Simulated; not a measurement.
# V2O4, PBE: a self-consistent calculation at fixed positions

Program: an electronic-structure code (development build), plane waves with its own PAW datasets. The cell is a known structure type with other elements put in, at an estimated volume. It was generated, and needn't be a real material.

## Input

Lengths are in Å, energies in eV and positions fractional. Keys for the starting density, mixing and convergence are left out.

```yaml
crystal:
  lattice:
    - [4.62431212, 0.0, 0.0]
    - [0.0, 4.62431212, 0.0]
    - [0.0, 0.0, 3.03979933]
  atoms:
    - { symbol: V, position: [0.0, 0.0, 0.0], spin: 1.0 }
    - { symbol: V, position: [0.5, 0.5, 0.5], spin: -1.0 }
    - { symbol: O, position: [0.304, 0.304, 0.0] }
    - { symbol: O, position: [0.696, 0.696, 0.0] }
    - { symbol: O, position: [0.804, 0.196, 0.5] }
    - { symbol: O, position: [0.196, 0.804, 0.5] }
kpoints:
  mp_grid: { grid: [4, 4, 6], shift: [0.0, 0.0, 0.0] }
magnetization:
  spin_polarized: true
scf:
  occupations: { method: fermi_dirac }
hamiltonian:
  pseudopotentials: { kind: paw }
  xc: pbe
basis:
  ecutwfc: 420
```

## Result

- Free energy: -8098.3877 eV per cell, -1349.7313 eV per atom (its zero depends on the PAW datasets)
- Energy extrapolated to zero smearing: -8098.3087 eV per cell
- Valence electrons: 50
- k-points at the start of the run: 28
- Spin: collinear
- Total spin moment of the cell: about -2.0 μB

Electrons near each atom are the smooth valence density's integral over a sphere (radii in Å: V 1.40, O 0.95). The spheres may overlap, only waves up to 11 Å⁻¹ are summed, and the values aren't ionic charges. The spin moments are the program's own, from other spheres that don't overlap.

| Atom | Electrons | Spin moment, μB |
|---|---|---|
| V 1 | 12.79 | -0.91 |
| V 2 | 12.79 | -0.91 |
| O 3 | 5.67 | 0.07 |
| O 4 | 5.67 | 0.07 |
| O 5 | 5.67 | 0.07 |
| O 6 | 5.67 | 0.07 |

Long-wave Fourier components of the smooth valence density, as its integral over the cell times exp(-iG·r), in electrons:

| h k l | d, Å | Re | Im |
|---|---|---|---|
| 1 1 0 | 3.270 | 19.2 | 0.00 |
| 1 -1 0 | 3.270 | 19.2 | 0.00 |
| 0 1 1 | 2.540 | 9.11 | 0.00 |
| 0 1 -1 | 2.540 | 9.11 | 0.00 |
| 1 0 1 | 2.540 | 9.11 | 0.00 |
| 1 0 -1 | 2.540 | 9.11 | 0.00 |
| 0 2 0 | 2.312 | 2.09 | 0.00 |
| 2 0 0 | 2.312 | 2.09 | 0.00 |
| 1 1 1 | 2.226 | -12.3 | 0.00 |
| 1 1 -1 | 2.226 | -12.3 | 0.00 |
| 1 -1 1 | 2.226 | 12.3 | 0.00 |
| 1 -1 -1 | 2.226 | 12.3 | 0.00 |
| 1 2 0 | 2.068 | 7.48 | 0.00 |
| 1 -2 0 | 2.068 | -7.48 | 0.00 |

This state isn't known to be the ground state.
